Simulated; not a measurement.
# Se2Ti, a composed functional: a self-consistent calculation at fixed positions

Program: an electronic-structure code (development build), plane waves with its own PAW datasets. The cell is a crystal's, with a point defect. It was generated, and needn't be a real material.

## Input

Lengths are in Å, energies in eV and positions fractional. Keys for the starting density, mixing and convergence are left out.

```yaml
crystal:
  lattice:
    - [3.569939, -0.009163, 0.019499]
    - [-1.792905, 3.053247, -0.000337]
    - [0.033109, 0.018455, 5.983715]
  atoms:
    - { symbol: Se, position: [0.901539, 0.986761, 0.010376] }
    - { symbol: Se, position: [0.313638, 0.673557, 0.268772] }
    - { symbol: Ti, position: [0.661378, 0.358353, 0.69969], spin: 1.0 }
kpoints:
  mp_grid: { grid: [4, 4, 2], shift: [0, 0, 0] }
magnetization:
  spin_polarized: true
scf:
  occupations: { method: fermi_dirac }
hamiltonian:
  pseudopotentials: { kind: paw }
  xc:
    exchange: pbe
    correlation: pbe
    exx: { coeff: 0.123, omega: 0.32 }
basis:
  ecutwfc: 420
```

## Result

The hybrid ran on the mesh above. Its free energy and density were then corrected to a 6×6×3 mesh, by adding the change that a PBE run showed between the two meshes.

- Free energy: -13438.0904 eV per cell, -4479.3635 eV per atom (its zero depends on the PAW datasets)
- Valence electrons: 44
- k-points at the start of the run: 20
- Spin: collinear, with every site's spin moment under 0.01 μB

Electrons near each atom are the smooth valence density's integral over a sphere (radii in Å: Se 1.40, Ti 1.40). The spheres may overlap, only waves up to 11 Å⁻¹ are summed, and the values aren't ionic charges.

| Atom | Electrons |
|---|---|
| Se 1 | 15.17 |
| Se 2 | 14.99 |
| Ti 3 | 10.47 |

Long-wave Fourier components of the smooth valence density, as its integral over the cell times exp(-iG·r), in electrons:

| h k l | d, Å | Re | Im |
|---|---|---|---|
| 0 0 1 | 5.983 | 9.37 | -5.37 |
| 1 -1 0 | 3.088 | 0.07 | 7.19 |
| 1 0 0 | 3.074 | 0.81 | 2.47 |
| 0 1 0 | 3.049 | 1.29 | 4.97 |
| 0 0 2 | 2.992 | -5.62 | -2.89 |
| 1 -1 1 | 2.751 | 24.3 | 9.99 |
| 1 0 1 | 2.748 | -4.54 | 5.41 |
| 1 -1 -1 | 2.737 | -3.92 | 2.39 |
| 0 1 1 | 2.723 | 25.7 | 1.41 |
| 1 0 -1 | 2.720 | 24.1 | 5.22 |
| 0 1 -1 | 2.709 | -1.95 | 1.30 |
| 1 0 2 | 2.158 | 17.2 | 8.66 |
| 1 -1 2 | 2.155 | 9.77 | 0.92 |
| 0 1 2 | 2.142 | 10.6 | -3.17 |

This state isn't known to be the ground state.
